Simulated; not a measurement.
# Cl2Er3O5Ru2, a composed functional: a self-consistent calculation at fixed positions

Program: an electronic-structure code (development build), plane waves with its own PAW datasets. The cell is a known structure type with other elements put in, at an estimated volume. It was generated, and needn't be a real material.

## Input

Lengths are in Å, energies in eV and positions fractional. Keys for the starting density, mixing and convergence are left out.

```yaml
crystal:
  lattice:
    - [0.0, 3.756595, 0.0]
    - [3.756595, 0.0, 0.0]
    - [1.878298, 1.878298, -11.526334]
  atoms:
    - { symbol: Cl, position: [0.29297, 0.29297, 0.41406] }
    - { symbol: Cl, position: [0.70703, 0.70703, 0.58594] }
    - { symbol: Er, position: [0.15625, 0.15625, 0.6875] }
    - { symbol: Er, position: [0.84375, 0.84375, 0.3125] }
    - { symbol: Er, position: [0.0, 0.0, 0.0] }
    - { symbol: O, position: [0.5, 0.5, 0.0] }
    - { symbol: O, position: [0.08984, 0.58984, 0.82032] }
    - { symbol: O, position: [0.58984, 0.08984, 0.82032] }
    - { symbol: O, position: [0.91016, 0.41016, 0.17968] }
    - { symbol: O, position: [0.41016, 0.91016, 0.17968] }
    - { symbol: Ru, position: [0.41992, 0.41992, 0.16016] }
    - { symbol: Ru, position: [0.58008, 0.58008, 0.83984] }
kpoints:
  mp_grid: { grid: [5, 5, 2], shift: [0.5, 0.5, 0.0] }
magnetization:
  spin_polarized: false
scf:
  occupations: { method: fermi_dirac }
  lower_state_search: "off"
hamiltonian:
  pseudopotentials: { kind: paw }
  xc:
    exchange: { pbe: { weight: 1.0, kappa: 1.08, mu: 0.224 } }
    correlation: lda
basis:
  ecutwfc: 420
```

## Result

- Free energy: -53490.2340 eV per cell, -4457.5195 eV per atom (its zero depends on the PAW datasets)
- Energy extrapolated to zero smearing: -53489.3850 eV per cell
- Valence electrons: 142
- k-points at the start of the run: 18
- Spin: not polarised

Electrons near each atom are the smooth valence density's integral over a sphere (radii in Å: Cl 1.28, Er 1.40, O 0.95, Ru 1.40). The spheres may overlap, only waves up to 11 Å⁻¹ are summed, and the values aren't ionic charges.

| Atom | Electrons |
|---|---|
| Cl 1 | 6.36 |
| Cl 2 | 6.36 |
| Er 3 | 20.14 |
| Er 4 | 20.14 |
| Er 5 | 20.02 |
| O 6 | 5.92 |
| O 7 | 5.91 |
| O 8 | 5.91 |
| O 9 | 5.91 |
| O 10 | 5.91 |
| Ru 11 | 16.57 |
| Ru 12 | 16.57 |

Long-wave Fourier components of the smooth valence density, as its integral over the cell times exp(-iG·r), in electrons:

| h k l | d, Å | Re | Im |
|---|---|---|---|
| 0 0 1 | 11.526 | 25.9 | 0.00 |
| 0 0 2 | 5.763 | -22.9 | 0.00 |
| 0 0 3 | 3.842 | 10.5 | 0.00 |
| 0 1 1 | 3.708 | 7.55 | 0.00 |
| 1 0 1 | 3.708 | 7.55 | 0.00 |
| 0 1 0 | 3.708 | 7.55 | 0.00 |
| 1 0 0 | 3.708 | 7.55 | 0.00 |
| 0 1 2 | 3.375 | -15.2 | 0.00 |
| 0 1 -1 | 3.375 | -15.2 | 0.00 |
| 1 0 2 | 3.375 | -15.2 | 0.00 |
| 1 0 -1 | 3.375 | -15.2 | 0.00 |
| 0 1 3 | 2.912 | 24.1 | 0.00 |
| 0 1 -2 | 2.912 | 24.1 | 0.00 |
| 1 0 3 | 2.912 | 24.1 | 0.00 |

This state isn't known to be the ground state.
